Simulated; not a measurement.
# KSmS2, PBE: a self-consistent calculation at fixed positions

Program: an electronic-structure code (development build), plane waves with its own PAW datasets. The cell is disordered. It was generated, and needn't be a real material.

## Input

Lengths are in Å, energies in eV and positions fractional. Keys for the starting density, mixing and convergence are left out.

```yaml
crystal:
  lattice:
    - [4.885378, -0.065996, 0.131656]
    - [0.414903, 4.224205, -0.665589]
    - [1.31736, -0.69959, 5.560902]
  atoms:
    - { symbol: K, position: [0.550233, 0.150239, 0.049989] }
    - { symbol: Sm, position: [0.136371, 0.420341, 0.68752] }
    - { symbol: S, position: [0.031447, 0.704372, 0.230865] }
    - { symbol: S, position: [0.531717, 0.801237, 0.440438] }
kpoints:
  mp_grid: { grid: [4, 5, 4], shift: [0.5, 0.0, 0.0] }
magnetization:
  spin_polarized: false
scf:
  occupations: { method: fermi_dirac }
  lower_state_search: "off"
hamiltonian:
  pseudopotentials: { kind: paw }
  xc: pbe
basis:
  ecutwfc: 420
```

## Result

- Free energy: -11584.7224 eV per cell, -2896.1806 eV per atom (its zero depends on the PAW datasets)
- Energy extrapolated to zero smearing: -11584.2798 eV per cell
- Valence electrons: 37
- k-points at the start of the run: 40
- Spin: not polarised

Electrons near each atom are the smooth valence density's integral over a sphere (radii in Å: K 1.40, Sm 1.40, S 1.32). The spheres may overlap, only waves up to 11 Å⁻¹ are summed, and the values aren't ionic charges.

| Atom | Electrons |
|---|---|
| K 1 | 7.90 |
| Sm 2 | 13.66 |
| S 3 | 5.23 |
| S 4 | 5.27 |

Long-wave Fourier components of the smooth valence density, as its integral over the cell times exp(-iG·r), in electrons:

| h k l | d, Å | Re | Im |
|---|---|---|---|
| 0 0 1 | 5.347 | -1.85 | 2.96 |
| 1 0 0 | 4.669 | 1.33 | -7.06 |
| 1 0 1 | 4.154 | 3.59 | 10.4 |
| 0 1 0 | 4.115 | -5.83 | -2.84 |
| 0 1 -1 | 3.812 | -2.18 | 3.46 |
| 1 1 0 | 3.350 | -12.5 | 9.02 |
| 1 0 -1 | 3.105 | -10.4 | -1.62 |
| 1 -1 1 | 3.048 | -13.4 | -8.00 |
| 0 1 1 | 2.896 | 10.3 | -11.3 |
| 1 -1 0 | 2.878 | -7.31 | 5.66 |
| 1 1 -1 | 2.866 | 2.27 | 11.8 |
| 1 1 1 | 2.813 | 2.82 | -0.73 |
| 0 0 2 | 2.673 | -2.26 | -7.42 |
| 1 0 2 | 2.672 | -14.2 | 3.04 |

This state isn't known to be the ground state.
